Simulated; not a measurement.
# Cd2Cr4O8, a composed functional: a self-consistent calculation at fixed positions

Program: an electronic-structure code (development build), plane waves with its own PAW datasets. The cell matches entry 9012440 of the Crystallography Open Database, at 0.977 times its volume per atom.

## Input

Lengths are in Å, energies in eV and positions fractional. Keys for the starting density, mixing and convergence are left out.

```yaml
crystal:
  lattice:
    - [0.0, 4.250585, 4.250585]
    - [4.250585, 0.0, 4.250585]
    - [4.250585, 4.250585, 0.0]
  atoms:
    - { symbol: Cd, position: [0.0, 0.0, 0.0] }
    - { symbol: Cd, position: [0.25, 0.25, 0.25] }
    - { symbol: Cr, position: [0.625, 0.625, 0.625] }
    - { symbol: Cr, position: [0.125, 0.625, 0.625] }
    - { symbol: Cr, position: [0.625, 0.625, 0.125] }
    - { symbol: Cr, position: [0.625, 0.125, 0.625] }
    - { symbol: O, position: [0.385, 0.385, 0.385] }
    - { symbol: O, position: [0.405, 0.865, 0.865] }
    - { symbol: O, position: [0.385, 0.385, 0.845] }
    - { symbol: O, position: [0.865, 0.405, 0.865] }
    - { symbol: O, position: [0.845, 0.385, 0.385] }
    - { symbol: O, position: [0.865, 0.865, 0.865] }
    - { symbol: O, position: [0.385, 0.845, 0.385] }
    - { symbol: O, position: [0.865, 0.865, 0.405] }
kpoints:
  mp_grid: { grid: [4, 4, 4], shift: [0.0, 0.0, 0.0] }
magnetization:
  spin_polarized: false
scf:
  occupations: { method: gaussian, width: 0.181 }
  lower_state_search: "off"
hamiltonian:
  pseudopotentials: { kind: paw }
  xc: { exchange: { rpbe: 0.64, b88: 0.36 }, correlation: pbe }
basis:
  ecutwfc: 420
```

## Result

- Free energy: -34613.1705 eV per cell, -2472.3693 eV per atom (its zero depends on the PAW datasets)
- Energy extrapolated to zero smearing: -34612.9901 eV per cell
- Valence electrons: 144
- k-points at the start of the run: 8
- Spin: not polarised

Electrons near each atom are the smooth valence density's integral over a sphere (radii in Å: Cd 1.40, Cr 1.40, O 0.95). The spheres may overlap, only waves up to 11 Å⁻¹ are summed, and the values aren't ionic charges.

| Atom | Electrons |
|---|---|
| Cd 1 | 19.44 |
| Cd 2 | 19.44 |
| Cr 3 | 13.80 |
| Cr 4 | 13.80 |
| Cr 5 | 13.80 |
| Cr 6 | 13.80 |
| O 7 | 5.74 |
| O 8 | 5.74 |
| O 9 | 5.74 |
| O 10 | 5.74 |
| O 11 | 5.74 |
| O 12 | 5.74 |
| O 13 | 5.74 |
| O 14 | 5.74 |

Long-wave Fourier components of the smooth valence density, as its integral over the cell times exp(-iG·r), in electrons:

| h k l | d, Å | Re | Im |
|---|---|---|---|
| 0 0 1 | 4.908 | -2.54 | 2.54 |
| 0 1 0 | 4.908 | -2.54 | 2.54 |
| 1 0 0 | 4.908 | -2.54 | 2.54 |
| 1 1 1 | 4.908 | -2.54 | -2.54 |
| 1 2 1 | 3.006 | 27.5 | 0.00 |
| 2 1 1 | 3.006 | 27.5 | 0.00 |
| 0 1 -1 | 3.006 | 27.5 | 0.00 |
| 1 0 -1 | 3.006 | 27.5 | 0.00 |
| 1 1 2 | 3.006 | 27.5 | 0.00 |
| 1 -1 0 | 3.006 | 27.5 | 0.00 |
| 0 1 2 | 2.563 | 23.1 | 23.1 |
| 0 2 1 | 2.563 | 23.1 | 23.1 |
| 1 0 2 | 2.563 | 23.1 | 23.1 |
| 1 1 -1 | 2.563 | 23.1 | -23.1 |

This state isn't known to be the ground state.
